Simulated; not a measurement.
# Hg10Mn4, PBE: a self-consistent calculation at fixed positions

Program: an electronic-structure code (development build), plane waves with its own PAW datasets. The cell matches entry 2310198 of the Crystallography Open Database, at 1.007 times its volume per atom.

## Input

Lengths are in Å, energies in eV and positions fractional. Keys for the starting density, mixing and convergence are left out.

```yaml
crystal:
  lattice:
    - [9.780513, 0.0, 0.0]
    - [0.0, 9.780513, 0.0]
    - [0.0, 0.0, 3.005009]
  atoms:
    - { symbol: Hg, position: [0.063, 0.204, 0.0] }
    - { symbol: Hg, position: [0.796, 0.063, 0.0] }
    - { symbol: Hg, position: [0.937, 0.796, 0.0] }
    - { symbol: Hg, position: [0.204, 0.937, 0.0] }
    - { symbol: Hg, position: [0.563, 0.296, 0.0] }
    - { symbol: Hg, position: [0.296, 0.437, 0.0] }
    - { symbol: Hg, position: [0.437, 0.704, 0.0] }
    - { symbol: Hg, position: [0.704, 0.563, 0.0] }
    - { symbol: Mn, position: [0.18, 0.68, 0.5] }
    - { symbol: Mn, position: [0.32, 0.18, 0.5] }
    - { symbol: Mn, position: [0.82, 0.32, 0.5] }
    - { symbol: Mn, position: [0.68, 0.82, 0.5] }
    - { symbol: Hg, position: [0.0, 0.5, 0.0] }
    - { symbol: Hg, position: [0.5, 0.0, 0.0] }
kpoints:
  mp_grid: { grid: [2, 2, 6], shift: [0.5, 0.5, 0.0] }
magnetization:
  spin_polarized: false
scf:
  occupations: { method: fermi_dirac }
  lower_state_search: "off"
hamiltonian:
  pseudopotentials: { kind: paw }
  xc: pbe
basis:
  ecutwfc: 420
```

## Result

- Free energy: -153721.9878 eV per cell, -10980.1420 eV per atom (its zero depends on the PAW datasets)
- Energy extrapolated to zero smearing: -153721.6757 eV per cell
- Valence electrons: 260
- k-points at the start of the run: 4
- Spin: not polarised

Electrons near each atom are the smooth valence density's integral over a sphere (radii in Å: Hg 1.40, Mn 1.40). The spheres may overlap, only waves up to 11 Å⁻¹ are summed, and the values aren't ionic charges.

| Atom | Electrons |
|---|---|
| Hg 1 | 18.60 |
| Hg 2 | 18.60 |
| Hg 3 | 18.60 |
| Hg 4 | 18.60 |
| Hg 5 | 18.60 |
| Hg 6 | 18.60 |
| Hg 7 | 18.60 |
| Hg 8 | 18.60 |
| Mn 9 | 14.09 |
| Mn 10 | 14.09 |
| Mn 11 | 14.09 |
| Mn 12 | 14.09 |
| Hg 13 | 18.65 |
| Hg 14 | 18.65 |

Long-wave Fourier components of the smooth valence density, as its integral over the cell times exp(-iG·r), in electrons:

| h k l | d, Å | Re | Im |
|---|---|---|---|
| 1 1 0 | 6.916 | -8.19 | 0.00 |
| 1 -1 0 | 6.916 | -8.19 | 0.00 |
| 0 2 0 | 4.890 | -8.77 | 0.00 |
| 2 0 0 | 4.890 | -8.77 | 0.00 |
| 1 2 0 | 4.374 | -4.92 | 0.00 |
| 1 -2 0 | 4.374 | 4.92 | 0.00 |
| 2 1 0 | 4.374 | 4.92 | 0.00 |
| 2 -1 0 | 4.374 | -4.92 | 0.00 |
| 2 2 0 | 3.458 | -19.3 | 0.00 |
| 2 -2 0 | 3.458 | -19.3 | 0.00 |
| 1 3 0 | 3.093 | -38.8 | 0.00 |
| 1 -3 0 | 3.093 | -38.8 | 0.00 |
| 3 1 0 | 3.093 | -38.8 | 0.00 |
| 3 -1 0 | 3.093 | -38.8 | 0.00 |

This state isn't known to be the ground state.
